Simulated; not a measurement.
# Ta2O5, PBE with spin-orbit coupling: a self-consistent calculation at fixed positions

Program: an electronic-structure code (development build), plane waves with its own PAW datasets. The cell is strained, with displaced atoms. It was generated, and needn't be a real material.

## Input

Lengths are in Å, energies in eV and positions fractional. Keys for the starting density, mixing and convergence are left out.

```yaml
crystal:
  lattice:
    - [2.64441935, 2.35751786, 0.01201737]
    - [2.61646524, -2.32643407, 0.03442076]
    - [1.79128683, 0.03738629, -5.50223197]
  atoms:
    - { symbol: Ta, position: [0.20946272, 0.22176961, 0.73255845] }
    - { symbol: Ta, position: [0.77823304, 0.79851612, 0.26654625] }
    - { symbol: O, position: [0.40326916, 0.99768242, 0.05120427] }
    - { symbol: O, position: [0.98094921, 0.62793974, 0.93119679] }
    - { symbol: O, position: [0.78150168, 0.40580642, 0.67319415] }
    - { symbol: O, position: [0.57965968, 0.26513083, 0.31907625] }
    - { symbol: O, position: [0.17350619, 0.8286667, 0.49285508] }
kpoints:
  mp_grid: { grid: [5, 5, 3], shift: [0.0, 0.5, 0.0] }
magnetization:
  noncollinear: true
  spin_orbit: true
scf:
  occupations: { method: fermi_dirac }
hamiltonian:
  pseudopotentials: { kind: paw_fr }
  xc: pbe
total_charge: 1
basis:
  ecutwfc: 420
```

## Result

- Free energy: -22761.1859 eV per cell, -3251.5980 eV per atom (its zero depends on the PAW datasets)
- Energy extrapolated to zero smearing: -22761.1245 eV per cell
- Valence electrons: 55
- k-points at the start of the run: 38
- Spin: spinor wavefunctions, with every site's spin moment under 0.01 μB

Electrons near each atom are the smooth valence density's integral over a sphere (radii in Å: Ta 1.40, O 0.95). The spheres may overlap, only waves up to 11 Å⁻¹ are summed, and the values aren't ionic charges.

| Atom | Electrons |
|---|---|
| Ta 1 | 12.06 |
| Ta 2 | 11.77 |
| O 3 | 5.66 |
| O 4 | 5.67 |
| O 5 | 5.98 |
| O 6 | 5.89 |
| O 7 | 5.72 |

Long-wave Fourier components of the smooth valence density, as its integral over the cell times exp(-iG·r), in electrons:

| h k l | d, Å | Re | Im |
|---|---|---|---|
| 0 0 1 | 5.518 | -2.26 | 0.19 |
| 1 0 0 | 3.438 | 2.90 | 0.70 |
| 0 1 0 | 3.409 | 2.77 | 0.01 |
| 1 0 1 | 3.245 | 9.51 | 7.24 |
| 0 1 1 | 3.196 | 10.9 | -4.54 |
| 0 0 2 | 2.759 | -6.19 | 0.75 |
| 0 1 -1 | 2.674 | -7.28 | 7.99 |
| 1 0 -1 | 2.673 | -8.55 | -8.04 |
| 1 1 1 | 2.597 | -1.47 | -0.80 |
| 1 1 0 | 2.508 | -7.65 | -0.03 |
| 1 0 2 | 2.418 | -0.33 | -6.71 |
| 0 1 2 | 2.388 | -0.36 | 7.31 |
| 1 -1 0 | 2.342 | -2.17 | -13.0 |
| 1 1 2 | 2.218 | -3.65 | -0.02 |

A later search on this cell and these settings reached a state 1.7 meV per atom lower, so the state above isn't the ground state.
